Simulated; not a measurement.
# Au4Se8Sr4, PBE: a self-consistent calculation at fixed positions

Program: an electronic-structure code (development build), plane waves with its own PAW datasets. The cell is a known structure type with other elements put in, then strained and with its atoms displaced. It was generated, and needn't be a real material.

## Input

Lengths are in Å, energies in eV and positions fractional. Keys for the starting density, mixing and convergence are left out.

```yaml
crystal:
  lattice:
    - [7.123226, -0.106522, -0.014531]
    - [-0.127595, 8.513673, 0.040106]
    - [-1.813254, 0.057987, 6.69677]
  atoms:
    - { symbol: Au, position: [0.187569, 0.636921, 0.977106] }
    - { symbol: Au, position: [0.791172, 0.138527, 0.471479] }
    - { symbol: Au, position: [0.77844, 0.388869, 0.989815] }
    - { symbol: Au, position: [0.220278, 0.870857, 0.493085] }
    - { symbol: Se, position: [0.410239, 0.824393, 0.24743] }
    - { symbol: Se, position: [0.599588, 0.348134, 0.245307] }
    - { symbol: Se, position: [0.578044, 0.164271, 0.738659] }
    - { symbol: Se, position: [0.428358, 0.655304, 0.7408] }
    - { symbol: Sr, position: [0.296933, 0.36548, 0.501378] }
    - { symbol: Sr, position: [0.710192, 0.891085, 0.019536] }
    - { symbol: Sr, position: [0.735089, 0.639923, 0.518721] }
    - { symbol: Sr, position: [0.262292, 0.139576, 0.988882] }
    - { symbol: Se, position: [0.9662, 0.598712, 0.227626] }
    - { symbol: Se, position: [0.009651, 0.053358, 0.30087] }
    - { symbol: Se, position: [0.991772, 0.42528, 0.76616] }
    - { symbol: Se, position: [0.988596, 0.920667, 0.720652] }
kpoints:
  mp_grid: { grid: [3, 2, 3], shift: [0.5, 0.0, 0.0] }
magnetization:
  spin_polarized: false
scf:
  occupations: { method: fermi_dirac }
  lower_state_search: "off"
hamiltonian:
  pseudopotentials: { kind: paw }
  xc: pbe
basis:
  ecutwfc: 420
```

## Result

- Free energy: -110539.5536 eV per cell, -6908.7221 eV per atom (its zero depends on the PAW datasets)
- Energy extrapolated to zero smearing: -110539.4099 eV per cell
- Valence electrons: 244
- k-points at the start of the run: 10
- Spin: not polarised

Electrons near each atom are the smooth valence density's integral over a sphere (radii in Å: Au 1.40, Se 1.40, Sr 1.40). The spheres may overlap, only waves up to 11 Å⁻¹ are summed, and the values aren't ionic charges.

| Atom | Electrons |
|---|---|
| Au 1 | 17.84 |
| Au 2 | 17.95 |
| Au 3 | 17.93 |
| Au 4 | 17.96 |
| Se 5 | 15.12 |
| Se 6 | 15.16 |
| Se 7 | 15.08 |
| Se 8 | 15.07 |
| Sr 9 | 8.05 |
| Sr 10 | 8.09 |
| Sr 11 | 8.12 |
| Sr 12 | 8.04 |
| Se 13 | 15.07 |
| Se 14 | 15.42 |
| Se 15 | 15.21 |
| Se 16 | 15.07 |

Long-wave Fourier components of the smooth valence density, as its integral over the cell times exp(-iG·r), in electrons:

| h k l | d, Å | Re | Im |
|---|---|---|---|
| 0 1 0 | 8.511 | -1.42 | 5.36 |
| 1 0 0 | 6.870 | 19.2 | 6.24 |
| 0 0 1 | 6.693 | -4.91 | 0.92 |
| 1 0 -1 | 5.584 | -4.64 | 2.28 |
| 1 -1 0 | 5.416 | -43.4 | -11.5 |
| 0 1 1 | 5.285 | -30.9 | -4.21 |
| 1 1 0 | 5.278 | 48.0 | -1.94 |
| 0 1 -1 | 5.237 | -35.8 | 7.85 |
| 1 -1 -1 | 4.733 | -4.82 | -2.52 |
| 1 1 -1 | 4.607 | -8.75 | 5.85 |
| 1 0 1 | 4.266 | 3.89 | 0.86 |
| 0 2 0 | 4.255 | 1.47 | 0.27 |
| 1 -1 1 | 3.830 | -33.9 | -5.30 |
| 1 1 1 | 3.798 | -35.2 | -3.55 |

This state isn't known to be the ground state.
